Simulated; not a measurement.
# Li2H2I2, a composed functional: a self-consistent calculation at fixed positions

Program: an electronic-structure code (development build), plane waves with its own PAW datasets. The cell is a known structure type with other elements put in, then strained and with its atoms displaced. It was generated, and needn't be a real material.

## Input

Lengths are in Å, energies in eV and positions fractional. Keys for the starting density, mixing and convergence are left out.

```yaml
crystal:
  lattice:
    - [3.695329, 0.068701, 0.013817]
    - [0.068701, 3.68808, -0.019194]
    - [0.030346, -0.042154, 8.297114]
  atoms:
    - { symbol: Li, position: [0.034216, 0.510804, 0.155136] }
    - { symbol: Li, position: [0.481469, 0.009004, 0.843104] }
    - { symbol: H, position: [0.017697, 0.996939, 0.014406] }
    - { symbol: H, position: [0.532421, 0.45642, 0.973658] }
    - { symbol: I, position: [0.027285, 0.52618, 0.683328] }
    - { symbol: I, position: [0.465154, 0.96855, 0.324543] }
kpoints:
  mp_grid: { grid: [5, 5, 2], shift: [0.5, 0.0, 0.5] }
magnetization:
  spin_polarized: false
scf:
  occupations: { method: fermi_dirac, width: 0.0199 }
  lower_state_search: "off"
hamiltonian:
  pseudopotentials: { kind: paw }
  xc: { exchange: { rpbe: 0.5, slater: 0.5 }, correlation: pbesol }
basis:
  ecutwfc: 420
```

## Result

- Free energy: -15274.0826 eV per cell, -2545.6804 eV per atom (its zero depends on the PAW datasets)
- Energy extrapolated to zero smearing: -15274.0783 eV per cell
- Valence electrons: 42
- k-points at the start of the run: 25
- Spin: not polarised

Electrons near each atom are the smooth valence density's integral over a sphere (radii in Å: Li 1.40, H 0.66, I 1.40). The spheres may overlap, only waves up to 11 Å⁻¹ are summed, and the values aren't ionic charges.

| Atom | Electrons |
|---|---|
| Li 1 | 2.57 |
| Li 2 | 2.62 |
| H 3 | 0.51 |
| H 4 | 0.50 |
| I 5 | 15.02 |
| I 6 | 15.02 |

Long-wave Fourier components of the smooth valence density, as its integral over the cell times exp(-iG·r), in electrons:

| h k l | d, Å | Re | Im |
|---|---|---|---|
| 0 0 1 | 8.297 | -8.57 | 0.42 |
| 0 0 2 | 4.148 | -16.0 | 0.90 |
| 1 0 0 | 3.693 | 0.08 | -5.20 |
| 0 1 0 | 3.686 | -0.01 | 4.08 |
| 1 0 1 | 3.384 | -0.15 | 17.9 |
| 0 1 -1 | 3.382 | -0.96 | 14.9 |
| 1 0 -1 | 3.365 | 1.06 | -14.7 |
| 0 1 1 | 3.356 | 0.10 | -18.6 |
| 0 1 -2 | 2.770 | 0.83 | -19.5 |
| 1 0 2 | 2.769 | -0.43 | -15.1 |
| 0 0 3 | 2.765 | 15.7 | -1.27 |
| 1 0 -2 | 2.748 | -0.92 | 20.1 |
| 0 1 2 | 2.741 | 0.68 | 14.7 |
| 1 1 0 | 2.659 | -18.9 | -0.30 |

This state isn't known to be the ground state.
